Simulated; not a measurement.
# F10K4Br2, a composed functional: a self-consistent calculation at fixed positions

Program: an electronic-structure code (development build), plane waves with its own PAW datasets. The cell is a known structure type with other elements put in, at an estimated volume. It was generated, and needn't be a real material.

## Input

Lengths are in Å, energies in eV and positions fractional. Keys for the starting density, mixing and convergence are left out.

```yaml
crystal:
  lattice:
    - [6.257247, 0.0, 0.0]
    - [3.128623, -6.849501, 0.0]
    - [0.0, 0.0, -6.504771]
  atoms:
    - { symbol: F, position: [0.333, 0.778, 0.028] }
    - { symbol: F, position: [0.667, 0.222, 0.528] }
    - { symbol: F, position: [0.111, 0.222, 0.972] }
    - { symbol: F, position: [0.889, 0.778, 0.472] }
    - { symbol: F, position: [0.667, 0.222, 0.972] }
    - { symbol: F, position: [0.333, 0.778, 0.472] }
    - { symbol: F, position: [0.889, 0.778, 0.028] }
    - { symbol: F, position: [0.111, 0.222, 0.528] }
    - { symbol: K, position: [0.578, 0.844, 0.75] }
    - { symbol: K, position: [0.422, 0.156, 0.25] }
    - { symbol: K, position: [0.25, 0.5, 0.75] }
    - { symbol: K, position: [0.75, 0.5, 0.25] }
    - { symbol: Br, position: [0.911, 0.178, 0.75] }
    - { symbol: Br, position: [0.089, 0.822, 0.25] }
    - { symbol: F, position: [0.759, 0.482, 0.75] }
    - { symbol: F, position: [0.241, 0.518, 0.25] }
kpoints:
  mp_grid: { grid: [3, 3, 3], shift: [0.0, 0.0, 0.5] }
magnetization:
  spin_polarized: false
scf:
  occupations: { method: cold, width: 0.2674 }
  lower_state_search: "off"
hamiltonian:
  pseudopotentials: { kind: paw }
  xc: { exchange: r2scan, correlation: pbesol }
basis:
  ecutwfc: 500
```

## Result

- Free energy: -19891.1285 eV per cell, -1243.1955 eV per atom (its zero depends on the PAW datasets)
- Energy extrapolated to zero smearing: -19891.1380 eV per cell
- Valence electrons: 120
- k-points at the start of the run: 8
- Spin: not polarised

Electrons near each atom are the smooth valence density's integral over a sphere (radii in Å: F 0.96, K 1.40, Br 1.40). The spheres may overlap, only waves up to 11 Å⁻¹ are summed, and the values aren't ionic charges.

| Atom | Electrons |
|---|---|
| F 1 | 6.67 |
| F 2 | 6.67 |
| F 3 | 6.67 |
| F 4 | 6.67 |
| F 5 | 6.67 |
| F 6 | 6.67 |
| F 7 | 6.67 |
| F 8 | 6.67 |
| K 9 | 7.88 |
| K 10 | 7.88 |
| K 11 | 7.79 |
| K 12 | 7.79 |
| Br 13 | 6.08 |
| Br 14 | 6.08 |
| F 15 | 6.75 |
| F 16 | 6.75 |

Long-wave Fourier components of the smooth valence density, as its integral over the cell times exp(-iG·r), in electrons:

| h k l | d, Å | Re | Im |
|---|---|---|---|
| 0 1 0 | 6.849 | -6.21 | 0.00 |
| 1 1 0 | 5.692 | 3.65 | 0.00 |
| 1 0 0 | 5.692 | 3.65 | 0.00 |
| 0 1 1 | 4.717 | 6.94 | 0.00 |
| 0 1 -1 | 4.717 | -6.94 | 0.00 |
| 1 0 1 | 4.283 | -11.3 | 0.00 |
| 1 0 -1 | 4.283 | 11.3 | 0.00 |
| 1 1 1 | 4.283 | 11.3 | 0.00 |
| 1 1 -1 | 4.283 | -11.3 | 0.00 |
| 1 -1 0 | 3.689 | -8.02 | 0.00 |
| 1 2 0 | 3.689 | -8.02 | 0.00 |
| 0 2 0 | 3.425 | -28.6 | 0.00 |
| 0 0 2 | 3.252 | 3.62 | 0.00 |
| 1 -1 1 | 3.209 | -16.7 | 0.00 |

This state isn't known to be the ground state.
